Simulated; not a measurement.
# Cu4O8Ag4, PBE +U: a self-consistent calculation at fixed positions

Program: an electronic-structure code (development build), plane waves with its own PAW datasets. The cell matches entry 3000419 of the Crystallography Open Database, at 1.044 times its volume per atom.

## Input

Lengths are in Å, energies in eV and positions fractional. Keys for the starting density, mixing and convergence are left out.

```yaml
crystal:
  lattice:
    - [3.08243817, 0.0, 12.57216886]
    - [-1.54121909, 2.66946854, 0.0]
    - [3.08243817, 0.0, -12.57216886]
  atoms:
    - { symbol: Cu, position: [0.0, 0.0, 0.0], spin: 1.0 }
    - { symbol: Cu, position: [0.5, 0.0, 0.5], spin: 1.0 }
    - { symbol: Cu, position: [0.25, 0.0, 0.75], spin: -1.0 }
    - { symbol: Cu, position: [0.75, 0.0, 0.25], spin: -1.0 }
    - { symbol: O, position: [0.20833, 0.66667, 0.125] }
    - { symbol: O, position: [0.70833, 0.66667, 0.625] }
    - { symbol: O, position: [0.125, 0.33333, 0.54167] }
    - { symbol: O, position: [0.625, 0.33333, 0.04167] }
    - { symbol: O, position: [0.375, 0.66667, 0.95833] }
    - { symbol: O, position: [0.875, 0.66667, 0.45833] }
    - { symbol: O, position: [0.29167, 0.33333, 0.375] }
    - { symbol: O, position: [0.79167, 0.33333, 0.875] }
    - { symbol: Ag, position: [0.291665, 0.66667, 0.041665] }
    - { symbol: Ag, position: [0.791665, 0.66667, 0.541665] }
    - { symbol: Ag, position: [0.208335, 0.33333, 0.458335] }
    - { symbol: Ag, position: [0.708335, 0.33333, 0.958335] }
kpoints:
  mp_grid: { grid: [4, 7, 4], shift: [0.0, 0.0, 0.0] }
magnetization:
  spin_polarized: true
scf:
  occupations: { method: fermi_dirac, width: 0.0277 }
  lower_state_search: "off"
hamiltonian:
  pseudopotentials: { kind: paw }
  xc: pbe
  hubbard:
    projectors: all-electron-ortho-atomic
    sites: [{ species: Cu, l: d, u_eff: 5.68 }]
basis:
  ecutwfc: 420
```

## Result

- Free energy: -61381.4987 eV per cell, -3836.3437 eV per atom (its zero depends on the PAW datasets)
- Energy extrapolated to zero smearing: -61381.4958 eV per cell
- Valence electrons: 200
- k-points at the start of the run: 58
- Spin: collinear
- Total spin moment of the cell: about 0.0 μB

Electrons near each atom are the smooth valence density's integral over a sphere (radii in Å: Cu 1.40, O 0.95, Ag 1.40). The spheres may overlap, only waves up to 11 Å⁻¹ are summed, and the values aren't ionic charges. The spin moments are the program's own, from other spheres that don't overlap.

| Atom | Electrons | Spin moment, μB |
|---|---|---|
| Cu 1 | 18.85 | 0.77 |
| Cu 2 | 18.85 | 0.77 |
| Cu 3 | 18.85 | -0.77 |
| Cu 4 | 18.85 | -0.77 |
| O 5 | 5.56 | 0.48 |
| O 6 | 5.56 | 0.48 |
| O 7 | 5.56 | -0.48 |
| O 8 | 5.56 | -0.48 |
| O 9 | 5.56 | -0.48 |
| O 10 | 5.56 | -0.48 |
| O 11 | 5.56 | 0.48 |
| O 12 | 5.56 | 0.48 |
| Ag 13 | 18.10 | 0.00 |
| Ag 14 | 18.10 | 0.00 |
| Ag 15 | 18.10 | 0.00 |
| Ag 16 | 18.10 | 0.00 |

Long-wave Fourier components of the smooth valence density, as the integral over the cell of the density times exp(-iG·r), in electrons:

| h k l | d, Å | Re | Im |
|---|---|---|---|
| 2 0 -2 | 6.286 | 24.8 | 0.00 |
| 4 0 -4 | 3.143 | 92.7 | 0.00 |
| 1 0 1 | 2.670 | 15.4 | 0.00 |
| 0 1 0 | 2.670 | 15.4 | 0.00 |
| 1 -1 1 | 2.670 | 15.4 | 0.00 |
| 0 0 2 | 2.611 | 52.7 | 0.00 |
| 2 0 0 | 2.611 | -52.7 | 0.00 |
| 1 1 -1 | 2.611 | 52.7 | 0.00 |
| 1 -1 -1 | 2.611 | -52.7 | 0.00 |
| 2 -1 0 | 2.611 | 52.7 | 0.00 |
| 0 1 -2 | 2.611 | -52.7 | 0.00 |
| 3 0 -1 | 2.457 | 65.9 | 0.00 |
| 1 0 -3 | 2.457 | 65.9 | 0.00 |
| 2 -1 -2 | 2.457 | 65.9 | 0.00 |

This state isn't known to be the ground state.
